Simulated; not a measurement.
# Os2In2O8, PBEsol: a self-consistent calculation at fixed positions

Program: an electronic-structure code (development build), plane waves with its own PAW datasets. The cell is a known structure type with other elements put in, then strained and with its atoms displaced. It was generated, and needn't be a real material.

## Input

Lengths are in Å, energies in eV and positions fractional. Keys for the starting density, mixing and convergence are left out.

```yaml
crystal:
  lattice:
    - [0.025751, 5.04354, -0.020767]
    - [4.910267, 0.025751, 0.001238]
    - [2.466599, 2.558292, -5.642992]
  atoms:
    - { symbol: Os, position: [0.848688, 0.6039, 0.791703] }
    - { symbol: Os, position: [0.134148, 0.389035, 0.248463] }
    - { symbol: In, position: [0.38082, 0.126313, 0.730339] }
    - { symbol: In, position: [0.612843, 0.843295, 0.254307] }
    - { symbol: O, position: [0.723867, 0.286159, 0.620574] }
    - { symbol: O, position: [0.850656, 0.709656, 0.089774] }
    - { symbol: O, position: [0.197524, 0.046972, 0.580006] }
    - { symbol: O, position: [0.557105, 0.20989, 0.072357] }
    - { symbol: O, position: [0.265816, 0.657892, 0.393671] }
    - { symbol: O, position: [0.196687, 0.327025, 0.917403] }
    - { symbol: O, position: [0.799523, 0.901274, 0.423117] }
    - { symbol: O, position: [0.44598, 0.812843, 0.891263] }
kpoints:
  mp_grid: { grid: [4, 4, 3], shift: [0.5, 0.0, 0.0] }
magnetization:
  spin_polarized: false
scf:
  occupations: { method: fermi_dirac }
  lower_state_search: "off"
hamiltonian:
  pseudopotentials: { kind: paw }
  xc: pbesol
basis:
  ecutwfc: 420
```

## Result

- Free energy: -38009.1243 eV per cell, -3167.4270 eV per atom (its zero depends on the PAW datasets)
- Energy extrapolated to zero smearing: -38008.9843 eV per cell
- Valence electrons: 106
- k-points at the start of the run: 24
- Spin: not polarised

Electrons near each atom are the smooth valence density's integral over a sphere (radii in Å: Os 1.40, In 1.40, O 0.95). The spheres may overlap, only waves up to 11 Å⁻¹ are summed, and the values aren't ionic charges.

| Atom | Electrons |
|---|---|
| Os 1 | 14.13 |
| Os 2 | 14.12 |
| In 3 | 14.48 |
| In 4 | 14.26 |
| O 5 | 5.75 |
| O 6 | 5.89 |
| O 7 | 5.69 |
| O 8 | 5.64 |
| O 9 | 5.76 |
| O 10 | 5.62 |
| O 11 | 5.59 |
| O 12 | 5.83 |

Long-wave Fourier components of the smooth valence density, as its integral over the cell times exp(-iG·r), in electrons:

| h k l | d, Å | Re | Im |
|---|---|---|---|
| 0 0 1 | 5.633 | 2.51 | 0.83 |
| 1 0 1 | 4.617 | -3.94 | -0.02 |
| 1 0 0 | 4.589 | -2.79 | -0.12 |
| 0 1 0 | 4.502 | -1.49 | 1.81 |
| 0 1 1 | 4.500 | -0.59 | 3.75 |
| 1 1 1 | 3.536 | -1.24 | 2.03 |
| 1 -1 0 | 3.500 | -0.37 | -0.46 |
| 1 0 2 | 3.024 | 6.42 | 1.65 |
| 1 1 2 | 3.002 | 27.9 | 0.84 |
| 1 0 -1 | 3.000 | -3.01 | 4.57 |
| 1 1 0 | 2.988 | -32.7 | 0.78 |
| 0 1 -1 | 2.984 | -14.9 | -1.90 |
| 0 1 2 | 2.982 | -8.85 | -6.96 |
| 1 -1 1 | 2.981 | 31.5 | -4.83 |

This state isn't known to be the ground state.
